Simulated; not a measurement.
# Sc2Hg2, r2SCAN: a self-consistent calculation at fixed positions

Program: an electronic-structure code (development build), plane waves with its own PAW datasets. The cell is disordered. It was generated, and needn't be a real material.

## Input

Lengths are in Å, energies in eV and positions fractional. Keys for the starting density, mixing and convergence are left out.

```yaml
crystal:
  lattice:
    - [3.67755, 0.100412, 0.105378]
    - [0.701735, 4.48197, -0.279125]
    - [0.045787, -0.628293, 5.461835]
  atoms:
    - { symbol: Sc, position: [0.520708, 0.64123, 0.666115] }
    - { symbol: Sc, position: [0.952946, 0.013462, 0.388557] }
    - { symbol: Hg, position: [0.332346, 0.413476, 0.178693] }
    - { symbol: Hg, position: [0.908748, 0.102121, 0.902277] }
kpoints:
  mp_grid: { grid: [5, 4, 4], shift: [0.5, 0.5, 0.0] }
magnetization:
  spin_polarized: false
scf:
  occupations: { method: gaussian, width: 0.0975 }
  lower_state_search: "off"
hamiltonian:
  pseudopotentials: { kind: paw }
  xc: r2scan
basis:
  ecutwfc: 500
```

## Result

- Free energy: -31936.7244 eV per cell, -7984.1811 eV per atom (its zero depends on the PAW datasets)
- Energy extrapolated to zero smearing: -31936.7149 eV per cell
- Valence electrons: 62
- k-points at the start of the run: 40
- Spin: not polarised

Electrons near each atom are the smooth valence density's integral over a sphere (radii in Å: Sc 1.40, Hg 1.40). The spheres may overlap, only waves up to 11 Å⁻¹ are summed, and the values aren't ionic charges.

| Atom | Electrons |
|---|---|
| Sc 1 | 9.45 |
| Sc 2 | 9.55 |
| Hg 3 | 18.87 |
| Hg 4 | 18.94 |

Long-wave Fourier components of the smooth valence density, as its integral over the cell times exp(-iG·r), in electrons:

| h k l | d, Å | Re | Im |
|---|---|---|---|
| 0 0 1 | 5.404 | 10.0 | -3.60 |
| 0 1 0 | 4.397 | 2.15 | -12.0 |
| 0 1 -1 | 3.761 | 8.00 | -22.1 |
| 1 0 0 | 3.613 | 4.73 | -1.71 |
| 0 1 1 | 3.143 | -5.48 | -3.02 |
| 1 0 1 | 3.100 | -9.02 | 1.57 |
| 1 1 0 | 3.091 | 22.1 | 7.89 |
| 1 0 -1 | 2.915 | 17.3 | -3.29 |
| 1 1 -1 | 2.769 | -12.4 | -0.01 |
| 0 0 2 | 2.702 | -5.20 | 2.46 |
| 1 1 1 | 2.605 | 18.2 | 11.1 |
| 1 -1 0 | 2.565 | 22.0 | 21.0 |
| 0 1 -2 | 2.514 | 5.28 | -23.8 |
| 1 -1 1 | 2.468 | -1.65 | 0.85 |

This state isn't known to be the ground state.
